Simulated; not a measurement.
# Ca2Mn2Bi3Cd, r2SCAN: a self-consistent calculation at fixed positions

Program: an electronic-structure code (development build), plane waves with its own PAW datasets. The cell is a crystal's, with a point defect. It was generated, and needn't be a real material.

## Input

Lengths are in Å, energies in eV and positions fractional. Keys for the starting density, mixing and convergence are left out.

```yaml
crystal:
  lattice:
    - [4.529255, -0.069828, -0.053072]
    - [-0.069828, 4.586272, -0.01713]
    - [-0.130675, -0.042178, 10.988611]
  atoms:
    - { symbol: Ca, position: [0.052735, 0.539083, 0.719373] }
    - { symbol: Ca, position: [0.491529, 0.043899, 0.270105] }
    - { symbol: Mn, position: [0.033848, 0.018871, 0.989967] }
    - { symbol: Mn, position: [0.551953, 0.522459, 0.999022] }
    - { symbol: Bi, position: [0.989984, 0.985504, 0.506483] }
    - { symbol: Cd, position: [0.508938, 0.550484, 0.499877] }
    - { symbol: Bi, position: [0.017348, 0.43446, 0.164826] }
    - { symbol: Bi, position: [0.557771, 0.045713, 0.854973] }
kpoints:
  mp_grid: { grid: [4, 4, 2], shift: [0.5, 0.5, 0.5] }
magnetization:
  spin_polarized: false
scf:
  occupations: { method: fermi_dirac }
  lower_state_search: "off"
hamiltonian:
  pseudopotentials: { kind: paw }
  xc: r2scan
basis:
  ecutwfc: 500
```

## Result

- Free energy: -56950.0857 eV per cell, -7118.7607 eV per atom (its zero depends on the PAW datasets)
- Energy extrapolated to zero smearing: -56949.9058 eV per cell
- Valence electrons: 115
- k-points at the start of the run: 16
- Spin: not polarised

Electrons near each atom are the smooth valence density's integral over a sphere (radii in Å: Ca 1.40, Mn 1.40, Bi 1.40, Cd 1.40). The spheres may overlap, only waves up to 11 Å⁻¹ are summed, and the values aren't ionic charges.

| Atom | Electrons |
|---|---|
| Ca 1 | 8.34 |
| Ca 2 | 8.35 |
| Mn 3 | 14.18 |
| Mn 4 | 14.10 |
| Bi 5 | 12.91 |
| Cd 6 | 18.70 |
| Bi 7 | 12.96 |
| Bi 8 | 13.01 |

Long-wave Fourier components of the smooth valence density, as its integral over the cell times exp(-iG·r), in electrons:

| h k l | d, Å | Re | Im |
|---|---|---|---|
| 0 0 1 | 10.986 | 8.53 | 0.47 |
| 0 0 2 | 5.493 | 32.2 | 0.94 |
| 0 1 0 | 4.585 | -4.11 | -1.40 |
| 1 0 0 | 4.527 | -4.65 | 2.95 |
| 0 1 -1 | 4.243 | 11.2 | -14.1 |
| 1 0 -1 | 4.221 | 6.68 | 4.37 |
| 0 1 1 | 4.219 | 1.58 | -5.57 |
| 1 0 1 | 4.151 | 2.72 | -0.34 |
| 0 0 3 | 3.662 | -14.2 | 7.62 |
| 1 0 -2 | 3.535 | -2.56 | 24.3 |
| 0 1 -2 | 3.534 | -3.81 | -11.9 |
| 0 1 2 | 3.506 | -2.84 | 28.6 |
| 1 0 2 | 3.453 | -11.4 | -14.8 |
| 1 -1 0 | 3.272 | 16.2 | 3.91 |

This state isn't known to be the ground state.
